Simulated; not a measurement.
# O2Na5SNi, LDA +U: a self-consistent calculation at fixed positions

Program: an electronic-structure code (development build), plane waves with its own PAW datasets. The cell matches entry 1534550 of the Crystallography Open Database, at 1.019 times its volume per atom.

## Input

Lengths are in Å, energies in eV and positions fractional. Keys for the starting density, mixing and convergence are left out.

```yaml
crystal:
  lattice:
    - [4.609935, 0.0, 0.0]
    - [0.0, 4.609935, 0.0]
    - [0.0, 0.0, 8.191225]
  atoms:
    - { symbol: O, position: [0.0, 0.0, 0.2191] }
    - { symbol: O, position: [0.0, 0.0, 0.7809] }
    - { symbol: Na, position: [0.0, 0.5, 0.2575] }
    - { symbol: Na, position: [0.5, 0.0, 0.2575] }
    - { symbol: Na, position: [0.0, 0.5, 0.7425] }
    - { symbol: Na, position: [0.5, 0.0, 0.7425] }
    - { symbol: S, position: [0.5, 0.5, 0.5] }
    - { symbol: Na, position: [0.0, 0.0, 0.5] }
    - { symbol: Ni, position: [0.0, 0.0, 0.0] }
kpoints:
  mp_grid: { grid: [4, 4, 3], shift: [0.5, 0.5, 0.0] }
magnetization:
  spin_polarized: true
scf:
  occupations: { method: fermi_dirac, width: 0.0134 }
hamiltonian:
  pseudopotentials: { kind: paw }
  xc: lda
  hubbard:
    projectors: all-electron-ortho-atomic
    sites: [{ species: Ni, l: d, u_eff: 2.51 }]
    double_counting: amf
basis:
  ecutwfc: 420
```

## Result

- Free energy: -15091.4839 eV per cell, -1676.8315 eV per atom (its zero depends on the PAW datasets)
- Energy extrapolated to zero smearing: -15091.4839 eV per cell
- Valence electrons: 81
- k-points at the start of the run: 24 (the crystal's symmetry wasn't imposed)
- Spin: collinear
- Total spin moment of the cell: about 1.0 μB

Electrons near each atom are the smooth valence density's integral over a sphere (radii in Å: O 0.95, Na 1.40, S 1.32, Ni 1.38). The spheres may overlap, only waves up to 11 Å⁻¹ are summed, and the values aren't ionic charges. The spin moments are the program's own, from other spheres that don't overlap.

| Atom | Electrons | Spin moment, μB |
|---|---|---|
| O 1 | 5.63 | 0.06 |
| O 2 | 5.63 | 0.06 |
| Na 3 | 8.37 | 0.00 |
| Na 4 | 8.37 | 0.00 |
| Na 5 | 8.37 | 0.00 |
| Na 6 | 8.37 | 0.00 |
| S 7 | 5.20 | 0.00 |
| Na 8 | 8.37 | 0.00 |
| Ni 9 | 18.09 | 0.80 |

Eigenvalues of the Hubbard occupation matrices (spin up; spin down):

- Ni 9 3d: 0.75 0.99 0.99 1.00 1.00; 0.17 0.72 0.98 0.98 0.99

Long-wave Fourier components of the smooth valence density, as its integral over the cell times exp(-iG·r), in electrons:

| h k l | d, Å | Re | Im |
|---|---|---|---|
| 0 0 1 | 8.191 | 3.86 | 0.00 |
| 0 1 0 | 4.610 | 30.0 | 0.00 |
| 1 0 0 | 4.610 | 30.0 | 0.00 |
| 0 0 2 | 4.096 | -12.7 | 0.00 |
| 0 1 1 | 4.017 | 13.8 | 0.00 |
| 0 1 -1 | 4.017 | 13.8 | 0.00 |
| 1 0 1 | 4.017 | 13.8 | 0.00 |
| 1 0 -1 | 4.017 | 13.8 | 0.00 |
| 1 1 0 | 3.260 | 6.03 | 0.00 |
| 1 -1 0 | 3.260 | 5.85 | 0.00 |
| 0 1 2 | 3.062 | 9.02 | 0.00 |
| 0 1 -2 | 3.062 | 9.02 | 0.00 |
| 1 0 2 | 3.062 | 9.02 | 0.00 |
| 1 0 -2 | 3.062 | 9.02 | 0.00 |

This state isn't known to be the ground state.
